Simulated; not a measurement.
# Ir4Ga4, a composed functional: a self-consistent calculation at fixed positions

Program: an electronic-structure code (development build), plane waves with its own PAW datasets. The cell is a slab in vacuum. It was generated, and needn't be a real material.

## Input

Lengths are in Å, energies in eV and positions fractional. Keys for the starting density, mixing and convergence are left out.

```yaml
crystal:
  lattice:
    - [3.042526, 0.0, 0.0]
    - [7.3e-05, -3.042526, 0.0]
    - [0.0, 0.0, 27.83698553]
  atoms:
    - { symbol: Ir, position: [0.490784, 0.551793, 0.30534916] }
    - { symbol: Ir, position: [0.522517, 0.466666, 0.42234187] }
    - { symbol: Ir, position: [0.541424, 0.539997, 0.52609828] }
    - { symbol: Ir, position: [0.491759, 0.541665, 0.62456301] }
    - { symbol: Ga, position: [0.005588, 0.058151, 0.35350655] }
    - { symbol: Ga, position: [0.093928, 0.992211, 0.47564723] }
    - { symbol: Ga, position: [0.005251, 0.021851, 0.58536211] }
    - { symbol: Ga, position: [0.996529, 0.915127, 0.69465085] }
kpoints:
  mp_grid: { grid: [6, 6, 1], shift: [0.5, 0.5, 0.0] }
magnetization:
  spin_polarized: false
scf:
  occupations: { method: fermi_dirac }
  lower_state_search: "off"
hamiltonian:
  pseudopotentials: { kind: paw }
  xc: { exchange: r2scan, correlation: pbesol }
efield:
  axis: 3
  dipole_correction: true
basis:
  ecutwfc: 500
```

## Result

- Free energy: -63028.6917 eV per cell, -7878.5865 eV per atom (its zero depends on the PAW datasets)
- Energy extrapolated to zero smearing: -63028.6300 eV per cell
- Valence electrons: 120
- k-points at the start of the run: 18
- Spin: not polarised

Electrons near each atom are the smooth valence density's integral over a sphere (radii in Å: Ir 1.40, Ga 1.40). The spheres may overlap, only waves up to 11 Å⁻¹ are summed, and the values aren't ionic charges.

| Atom | Electrons |
|---|---|
| Ir 1 | 15.91 |
| Ir 2 | 16.03 |
| Ir 3 | 16.24 |
| Ir 4 | 16.32 |
| Ga 5 | 12.36 |
| Ga 6 | 12.67 |
| Ga 7 | 12.90 |
| Ga 8 | 11.81 |

Long-wave Fourier components of the smooth valence density, as its integral over the cell times exp(-iG·r), in electrons:

| h k l | d, Å | Re | Im |
|---|---|---|---|
| 0 0 1 | 27.837 | -85.4 | -2.63 |
| 0 0 2 | 13.918 | 17.4 | -0.79 |
| 0 0 3 | 9.279 | 20.8 | 7.16 |
| 0 0 4 | 6.959 | -10.9 | -7.92 |
| 0 0 5 | 5.567 | -10.7 | 0.24 |
| 0 0 6 | 4.639 | 9.77 | 9.38 |
| 0 0 7 | 3.977 | 6.29 | -12.7 |
| 0 0 8 | 3.480 | -9.89 | 7.77 |
| 0 0 9 | 3.093 | -4.25 | 1.66 |
| 0 1 0 | 3.042 | -4.47 | 6.84 |
| 1 0 0 | 3.042 | -5.05 | -2.64 |
| 0 1 1 | 3.025 | -2.56 | 6.31 |
| 0 1 -1 | 3.025 | 10.4 | -11.5 |
| 1 0 1 | 3.025 | 4.10 | 12.4 |

This state isn't known to be the ground state.
